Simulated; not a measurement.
# MnO3, r2SCAN: a self-consistent calculation at fixed positions

Program: an electronic-structure code (development build), plane waves with its own PAW datasets. The system is an isolated atom, molecule or cluster in a periodic box.

## Input

Lengths are in Å, energies in eV and positions fractional. Keys for the starting density, mixing and convergence are left out.

```yaml
crystal:
  lattice:
    - [11.956868, 0.0, 0.0]
    - [0.0, 12.113196, 0.0]
    - [0.0, 0.0, 12.231671]
  atoms:
    - { symbol: Mn, position: [0.458623474, 0.462940836, 0.47103487], spin: 4.5 }
    - { symbol: O, position: [0.410454439, 0.594842732, 0.496186599] }
    - { symbol: O, position: [0.494062967, 0.405157268, 0.598767034] }
    - { symbol: O, position: [0.589545561, 0.479595464, 0.401232966] }
kpoints:
  mp_grid: { grid: [1, 1, 1], shift: [0.0, 0.0, 0.0] }
magnetization:
  spin_polarized: true
scf:
  occupations: { method: gaussian, width: 0.0362 }
hamiltonian:
  pseudopotentials: { kind: paw }
  xc: r2scan
basis:
  ecutwfc: 500
```

## Result

- Free energy: -5602.0982 eV per cell, -1400.5246 eV per atom (its zero depends on the PAW datasets)
- Energy extrapolated to zero smearing: -5602.0982 eV per cell
- Valence electrons: 33
- k-points at the start of the run: 1
- Spin: collinear
- Total spin moment of the cell: about 1.0 μB

Electrons near each atom are the smooth valence density's integral over a sphere (radii in Å: Mn 1.40, O 0.95). The spheres may overlap, only waves up to 11 Å⁻¹ are summed, and the values aren't ionic charges. The spin moments are the program's own, from other spheres that don't overlap.

| Atom | Electrons | Spin moment, μB |
|---|---|---|
| Mn 1 | 15.51 | 2.00 |
| O 2 | 5.45 | -0.30 |
| O 3 | 5.41 | -0.49 |
| O 4 | 5.38 | -0.59 |

Long-wave Fourier components of the smooth valence density, as its integral over the cell times exp(-iG·r), in electrons:

| h k l | d, Å | Re | Im |
|---|---|---|---|
| 0 0 1 | 12.232 | -29.7 | -2.62 |
| 0 1 0 | 12.113 | -29.7 | -3.93 |
| 1 0 0 | 11.957 | -29.9 | -3.77 |
| 0 1 1 | 8.607 | 27.8 | 6.07 |
| 0 1 -1 | 8.607 | 25.7 | 0.00 |
| 1 0 1 | 8.550 | 28.2 | 6.10 |
| 1 0 -1 | 8.550 | 25.6 | 2.25 |
| 1 1 0 | 8.509 | 28.2 | 7.18 |
| 1 -1 0 | 8.509 | 25.5 | -1.09 |
| 1 1 1 | 6.985 | -27.8 | -9.33 |
| 1 1 -1 | 6.985 | -23.1 | -4.16 |
| 1 -1 1 | 6.985 | -23.2 | -2.32 |
| 1 -1 -1 | 6.985 | -22.8 | 1.96 |
| 0 0 2 | 6.116 | 21.5 | 4.84 |

This state isn't known to be the ground state.
